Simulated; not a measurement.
# Sr2Cu2O4, r2SCAN: a self-consistent calculation at fixed positions

Program: an electronic-structure code (development build), plane waves with its own PAW datasets. The cell is a slab in vacuum. It was generated, and needn't be a real material.

## Input

Lengths are in Å, energies in eV and positions fractional. Keys for the starting density, mixing and convergence are left out.

```yaml
crystal:
  lattice:
    - [3.693932, 0.0, 0.0]
    - [0.144709, 3.940806, 0.0]
    - [0.0, 0.0, 23.4786864]
  atoms:
    - { symbol: Sr, position: [0.58316, 0.327163, 0.52233905] }
    - { symbol: Sr, position: [0.060006, 0.855301, 0.63796953] }
    - { symbol: Cu, position: [0.098547, 0.242935, 0.36203048] }
    - { symbol: Cu, position: [0.104445, 0.799119, 0.44008701] }
    - { symbol: O, position: [0.124501, 0.320241, 0.43743024] }
    - { symbol: O, position: [0.142725, 0.755853, 0.3626518] }
    - { symbol: O, position: [0.546166, 0.317927, 0.62299581] }
    - { symbol: O, position: [0.076319, 0.831887, 0.52832165] }
kpoints:
  mp_grid: { grid: [5, 5, 1], shift: [0.0, 0.5, 0.0] }
magnetization:
  spin_polarized: false
scf:
  occupations: { method: fermi_dirac }
  lower_state_search: "off"
hamiltonian:
  pseudopotentials: { kind: paw }
  xc: r2scan
efield:
  axis: 3
  dipole_correction: true
basis:
  ecutwfc: 500
```

## Result

- Free energy: -22648.5665 eV per cell, -2831.0708 eV per atom (its zero depends on the PAW datasets)
- Energy extrapolated to zero smearing: -22648.5228 eV per cell
- Valence electrons: 82
- k-points at the start of the run: 13
- Spin: not polarised

Electrons near each atom are the smooth valence density's integral over a sphere (radii in Å: Sr 1.40, Cu 1.40, O 0.95). The spheres may overlap, only waves up to 11 Å⁻¹ are summed, and the values aren't ionic charges.

| Atom | Electrons |
|---|---|
| Sr 1 | 8.08 |
| Sr 2 | 8.00 |
| Cu 3 | 18.91 |
| Cu 4 | 19.14 |
| O 5 | 5.70 |
| O 6 | 5.62 |
| O 7 | 5.59 |
| O 8 | 5.61 |

Long-wave Fourier components of the smooth valence density, as its integral over the cell times exp(-iG·r), in electrons:

| h k l | d, Å | Re | Im |
|---|---|---|---|
| 0 0 1 | 23.479 | -65.5 | -14.1 |
| 0 0 2 | 11.739 | 27.1 | 21.2 |
| 0 0 3 | 7.826 | 8.99 | -18.7 |
| 0 0 4 | 5.870 | -23.1 | 9.97 |
| 0 0 5 | 4.696 | 13.6 | -1.74 |
| 0 1 0 | 3.941 | 4.74 | -1.13 |
| 0 0 6 | 3.913 | 5.15 | -1.25 |
| 0 1 1 | 3.886 | -8.07 | -1.99 |
| 0 1 -1 | 3.886 | 0.91 | -1.31 |
| 0 1 2 | 3.736 | 4.24 | 8.95 |
| 0 1 -2 | 3.736 | -2.27 | 6.64 |
| 1 0 0 | 3.691 | 31.5 | -26.1 |
| 1 0 1 | 3.647 | -38.4 | 2.98 |
| 1 0 -1 | 3.647 | -10.3 | 37.5 |

This state isn't known to be the ground state.
